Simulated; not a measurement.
# Tb2Te2, PBE: a self-consistent calculation at fixed positions

Program: an electronic-structure code (development build), plane waves with its own PAW datasets. The cell matches entry 1527629 of the Crystallography Open Database, at 0.978 times its volume per atom.

## Input

Lengths are in Å, energies in eV and positions fractional. Keys for the starting density, mixing and convergence are left out.

```yaml
crystal:
  lattice:
    - [0.0, 3.04602813, 3.04602813]
    - [3.04602813, 0.0, 3.04602813]
    - [6.09205627, 6.09205627, 0.0]
  atoms:
    - { symbol: Tb, position: [0.0, 0.0, 0.0], spin: 6.0 }
    - { symbol: Tb, position: [0.0, 0.0, 0.5], spin: -6.0 }
    - { symbol: Te, position: [0.5, 0.5, 0.25], spin: 0.0 }
    - { symbol: Te, position: [0.5, 0.5, 0.75], spin: 0.0 }
kpoints:
  mp_grid: { grid: [5, 5, 3], shift: [0.0, 0.0, 0.0] }
magnetization:
  spin_polarized: true
scf:
  occupations: { method: fermi_dirac }
hamiltonian:
  pseudopotentials: { kind: paw }
  xc: pbe
basis:
  ecutwfc: 420
```

## Result

- Free energy: -33853.2387 eV per cell, -8463.3097 eV per atom (its zero depends on the PAW datasets)
- Energy extrapolated to zero smearing: -33853.0316 eV per cell
- Valence electrons: 70
- k-points at the start of the run: 24
- Spin: collinear
- Total spin moment of the cell: about 0.0 μB

Electrons near each atom are the smooth valence density's integral over a sphere (radii in Å: Tb 1.40, Te 1.40). The spheres may overlap, only waves up to 11 Å⁻¹ are summed, and the values aren't ionic charges. The spin moments are the program's own, from other spheres that don't overlap.

| Atom | Electrons | Spin moment, μB |
|---|---|---|
| Tb 1 | 16.84 | 5.66 |
| Tb 2 | 16.84 | -5.66 |
| Te 3 | 14.34 | 0.00 |
| Te 4 | 14.34 | 0.00 |

Long-wave Fourier components of the smooth valence density, as its integral over the cell times exp(-iG·r), in electrons:

| h k l | d, Å | Re | Im |
|---|---|---|---|
| 0 0 2 | 3.517 | 4.44 | 0.00 |
| 1 0 0 | 3.517 | 4.44 | 0.00 |
| 1 1 2 | 3.517 | 4.43 | 0.00 |
| 0 1 0 | 3.517 | 4.44 | 0.00 |
| 1 0 2 | 3.046 | 42.5 | 0.00 |
| 1 1 0 | 3.046 | 42.4 | 0.00 |
| 0 1 2 | 3.046 | 42.5 | 0.00 |
| 0 1 -2 | 2.154 | 30.1 | 0.00 |
| 1 0 -2 | 2.154 | 30.1 | 0.00 |
| 1 1 4 | 2.154 | 30.1 | 0.00 |
| 2 1 2 | 2.154 | 30.1 | 0.00 |
| 1 -1 0 | 2.154 | 30.1 | 0.00 |
| 1 2 2 | 2.154 | 30.1 | 0.00 |
| 1 0 4 | 1.837 | 3.13 | 0.00 |

This state isn't known to be the ground state. An open f shell has many self-consistent states, and a run often ends in a higher one.
